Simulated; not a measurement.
# KZrS2, LDA: a self-consistent calculation at fixed positions

Program: an electronic-structure code (development build), plane waves with its own PAW datasets. The cell is a known structure type with other elements put in, at an estimated volume. It was generated, and needn't be a real material.

## Input

Lengths are in Å, energies in eV and positions fractional. Keys for the starting density, mixing and convergence are left out.

```yaml
crystal:
  lattice:
    - [1.934832, 3.351224, 0.0]
    - [-1.934832, 3.351224, 0.0]
    - [0.0, -2.23415, 7.085444]
  atoms:
    - { symbol: K, position: [0.0, 0.0, 0.0] }
    - { symbol: Zr, position: [0.5, 0.5, 0.5] }
    - { symbol: S, position: [0.23376, 0.23376, 0.70128] }
    - { symbol: S, position: [0.76624, 0.76624, 0.29872] }
kpoints:
  mp_grid: { grid: [5, 5, 3], shift: [0.0, 0.0, 0.5] }
magnetization:
  spin_polarized: false
scf:
  occupations: { method: fermi_dirac, width: 0.0345 }
  lower_state_search: "off"
hamiltonian:
  pseudopotentials: { kind: paw }
  xc: lda
basis:
  ecutwfc: 420
```

## Result

- Free energy: -7319.1614 eV per cell, -1829.7903 eV per atom (its zero depends on the PAW datasets)
- Energy extrapolated to zero smearing: -7319.1562 eV per cell
- Valence electrons: 33
- k-points at the start of the run: 24
- Spin: not polarised

Electrons near each atom are the smooth valence density's integral over a sphere (radii in Å: K 1.40, Zr 1.40, S 1.32). The spheres may overlap, only waves up to 11 Å⁻¹ are summed, and the values aren't ionic charges.

| Atom | Electrons |
|---|---|
| K 1 | 7.89 |
| Zr 2 | 9.95 |
| S 3 | 5.39 |
| S 4 | 5.39 |

Long-wave Fourier components of the smooth valence density, as its integral over the cell times exp(-iG·r), in electrons:

| h k l | d, Å | Re | Im |
|---|---|---|---|
| 0 0 1 | 7.085 | -5.58 | 0.00 |
| 0 0 2 | 3.543 | 7.07 | 0.00 |
| 0 1 0 | 3.310 | -0.40 | 0.00 |
| 1 0 0 | 3.310 | -0.40 | 0.00 |
| 1 1 -1 | 3.310 | -0.40 | 0.00 |
| 0 1 -1 | 3.196 | 5.86 | 0.00 |
| 1 0 -1 | 3.196 | 5.86 | 0.00 |
| 1 1 0 | 3.196 | 5.86 | 0.00 |
| 0 1 1 | 2.835 | 14.6 | 0.00 |
| 1 0 1 | 2.835 | 14.6 | 0.00 |
| 1 1 -2 | 2.835 | 14.6 | 0.00 |
| 0 1 -2 | 2.632 | 1.41 | 0.00 |
| 1 0 -2 | 2.632 | 1.41 | 0.00 |
| 1 1 1 | 2.632 | 1.41 | 0.00 |

This state isn't known to be the ground state.
